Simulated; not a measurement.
# Cd3Sn4C, PBE: a self-consistent calculation at fixed positions

Program: an electronic-structure code (development build), plane waves with its own PAW datasets. The cell is a crystal's, with a point defect. It was generated, and needn't be a real material.

## Input

Lengths are in Å, energies in eV and positions fractional. Keys for the starting density, mixing and convergence are left out.

```yaml
crystal:
  lattice:
    - [4.876112, 0.002251, -0.007163]
    - [0.002251, 4.871283, 0.019385]
    - [-0.012261, 0.033181, 8.329864]
  atoms:
    - { symbol: Cd, position: [0.486792, 0.517424, 0.986178] }
    - { symbol: Cd, position: [0.491846, 0.503125, 0.505809] }
    - { symbol: Sn, position: [0.977524, 0.513502, 0.251767] }
    - { symbol: Sn, position: [0.985392, 0.510386, 0.753143] }
    - { symbol: Sn, position: [0.504039, 0.968378, 0.263183] }
    - { symbol: Sn, position: [0.473511, 0.992532, 0.731186] }
    - { symbol: C, position: [0.004454, 0.004789, 0.996888] }
    - { symbol: Cd, position: [0.965139, 0.026162, 0.502202] }
kpoints:
  mp_grid: { grid: [4, 4, 2], shift: [0.0, 0.0, 0.5] }
magnetization:
  spin_polarized: false
scf:
  occupations: { method: fermi_dirac }
hamiltonian:
  pseudopotentials: { kind: paw }
  xc: pbe
total_charge: 2
basis:
  ecutwfc: 420
```

## Result

- Free energy: -49125.9648 eV per cell, -6140.7456 eV per atom (its zero depends on the PAW datasets)
- Energy extrapolated to zero smearing: -49125.9110 eV per cell
- Valence electrons: 118
- k-points at the start of the run: 16
- Spin: not polarised

Electrons near each atom are the smooth valence density's integral over a sphere (radii in Å: Cd 1.40, Sn 1.40, C 1.06). The spheres may overlap, only waves up to 11 Å⁻¹ are summed, and the values aren't ionic charges.

| Atom | Electrons |
|---|---|
| Cd 1 | 18.51 |
| Cd 2 | 18.62 |
| Sn 3 | 11.93 |
| Sn 4 | 11.95 |
| Sn 5 | 11.95 |
| Sn 6 | 11.97 |
| C 7 | 2.90 |
| Cd 8 | 18.62 |

Long-wave Fourier components of the smooth valence density, as its integral over the cell times exp(-iG·r), in electrons:

| h k l | d, Å | Re | Im |
|---|---|---|---|
| 0 0 1 | 8.330 | -17.6 | 2.60 |
| 1 0 0 | 4.876 | -14.0 | 2.34 |
| 0 1 0 | 4.871 | -13.9 | 3.65 |
| 0 1 1 | 4.220 | -13.2 | 2.18 |
| 1 0 -1 | 4.213 | -13.0 | -2.42 |
| 1 0 1 | 4.203 | -7.91 | -5.36 |
| 0 1 -1 | 4.190 | -16.4 | 5.29 |
| 0 0 2 | 4.165 | 10.3 | 1.19 |
| 1 1 0 | 3.448 | 10.6 | -3.50 |
| 1 -1 0 | 3.445 | 9.58 | 6.81 |
| 1 -1 -1 | 3.192 | -11.2 | -5.28 |
| 1 1 1 | 3.190 | -9.96 | 0.66 |
| 1 1 -1 | 3.182 | -10.1 | -3.43 |
| 0 1 2 | 3.178 | -11.5 | -6.70 |

This state isn't known to be the ground state.
